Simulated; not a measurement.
# Hg2Pd2, r2SCAN: a self-consistent calculation at fixed positions

Program: an electronic-structure code (development build), plane waves with its own PAW datasets. The cell is a known structure type with other elements put in, at an estimated volume. It was generated, and needn't be a real material.

## Input

Lengths are in Å, energies in eV and positions fractional. Keys for the starting density, mixing and convergence are left out.

```yaml
crystal:
  lattice:
    - [3.84076835, 0.0, 0.0]
    - [-1.92038368, 3.32620356, 0.0]
    - [0.0, 0.0, 5.35379785]
  atoms:
    - { symbol: Hg, position: [0.3333, 0.6667, 0.25] }
    - { symbol: Hg, position: [0.6666, 0.3333, 0.75] }
    - { symbol: Pd, position: [0.0, 0.0, 0.0] }
    - { symbol: Pd, position: [0.0, 0.0, 0.5] }
kpoints:
  mp_grid: { grid: [5, 5, 4], shift: [0.0, 0.0, 0.0] }
magnetization:
  spin_polarized: false
scf:
  occupations: { method: fermi_dirac, width: 0.0111 }
  lower_state_search: "off"
hamiltonian:
  pseudopotentials: { kind: paw }
  xc: r2scan
basis:
  ecutwfc: 500
```

## Result

- Free energy: -41626.3139 eV per cell, -10406.5785 eV per atom (its zero depends on the PAW datasets)
- Energy extrapolated to zero smearing: -41626.3130 eV per cell
- Valence electrons: 76
- k-points at the start of the run: 27
- Spin: not polarised

Electrons near each atom are the smooth valence density's integral over a sphere (radii in Å: Hg 1.40, Pd 1.40). The spheres may overlap, only waves up to 11 Å⁻¹ are summed, and the values aren't ionic charges.

| Atom | Electrons |
|---|---|
| Hg 1 | 18.90 |
| Hg 2 | 18.90 |
| Pd 3 | 17.70 |
| Pd 4 | 17.70 |

Long-wave Fourier components of the smooth valence density, as its integral over the cell times exp(-iG·r), in electrons:

| h k l | d, Å | Re | Im |
|---|---|---|---|
| 0 1 0 | 3.326 | 11.7 | 0.00 |
| 1 0 0 | 3.326 | 11.7 | 0.00 |
| 1 -1 0 | 3.326 | 11.7 | 0.00 |
| 0 1 1 | 2.825 | 20.5 | 0.00 |
| 0 1 -1 | 2.825 | -20.5 | 0.00 |
| 1 0 1 | 2.825 | -20.5 | -0.01 |
| 1 0 -1 | 2.825 | 20.5 | 0.01 |
| 1 -1 1 | 2.825 | 20.5 | 0.01 |
| 1 -1 -1 | 2.825 | -20.5 | -0.01 |
| 0 0 2 | 2.677 | -1.37 | 0.00 |
| 0 1 2 | 2.085 | 24.1 | 0.00 |
| 0 1 -2 | 2.085 | 24.1 | 0.00 |
| 1 0 2 | 2.085 | 24.1 | 0.00 |
| 1 0 -2 | 2.085 | 24.1 | 0.00 |

This state isn't known to be the ground state.
